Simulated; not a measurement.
# CaMg2As2, PBE: a self-consistent calculation at fixed positions

Program: an electronic-structure code (development build), plane waves with its own PAW datasets. The cell is strained, with displaced atoms. It was generated, and needn't be a real material.

## Input

Lengths are in Å, energies in eV and positions fractional. Keys for the starting density, mixing and convergence are left out.

```yaml
crystal:
  lattice:
    - [2.233564, 3.86867, 0.052456]
    - [-2.121304, 3.803857, 0.095504]
    - [-0.070722, 0.140341, 7.14054]
  atoms:
    - { symbol: Ca, position: [0.984873, 0.001573, 0.98807] }
    - { symbol: Mg, position: [0.332631, 0.332138, 0.646155] }
    - { symbol: Mg, position: [0.673029, 0.669369, 0.369855] }
    - { symbol: As, position: [0.318071, 0.347688, 0.25742] }
    - { symbol: As, position: [0.662925, 0.675865, 0.7457] }
kpoints:
  mp_grid: { grid: [5, 5, 3], shift: [0.5, 0.0, 0.5] }
magnetization:
  spin_polarized: false
scf:
  occupations: { method: fermi_dirac }
  lower_state_search: "off"
hamiltonian:
  pseudopotentials: { kind: paw }
  xc: pbe
basis:
  ecutwfc: 420
```

## Result

- Free energy: -15381.3498 eV per cell, -3076.2700 eV per atom (its zero depends on the PAW datasets)
- Energy extrapolated to zero smearing: -15381.3498 eV per cell
- Valence electrons: 60
- k-points at the start of the run: 38
- Spin: not polarised

Electrons near each atom are the smooth valence density's integral over a sphere (radii in Å: Ca 1.40, Mg 1.40, As 1.40). The spheres may overlap, only waves up to 11 Å⁻¹ are summed, and the values aren't ionic charges.

| Atom | Electrons |
|---|---|
| Ca 1 | 8.39 |
| Mg 2 | 9.02 |
| Mg 3 | 9.01 |
| As 4 | 14.18 |
| As 5 | 14.24 |

Long-wave Fourier components of the smooth valence density, as the integral over the cell of the density times exp(-iG·r), in electrons:

| h k l | d, Å | Re | Im |
|---|---|---|---|
| 0 0 1 | 7.135 | -4.19 | 1.21 |
| 1 0 0 | 3.835 | -11.8 | 0.12 |
| 1 1 0 | 3.833 | -13.7 | 0.92 |
| 0 1 0 | 3.737 | -12.8 | 0.87 |
| 0 0 2 | 3.568 | -18.6 | 1.66 |
| 1 1 1 | 3.433 | 20.9 | 0.85 |
| 1 0 1 | 3.380 | 1.66 | -0.90 |
| 1 0 -1 | 3.376 | 20.4 | 1.33 |
| 0 1 1 | 3.362 | 2.44 | 1.13 |
| 1 1 -1 | 3.322 | 2.58 | 0.56 |
| 0 1 -1 | 3.261 | 19.5 | -1.93 |
| 1 1 2 | 2.664 | 25.6 | -0.61 |
| 0 1 2 | 2.630 | 5.09 | 0.80 |
| 1 0 2 | 2.614 | 4.12 | 2.83 |

This state isn't known to be the ground state.
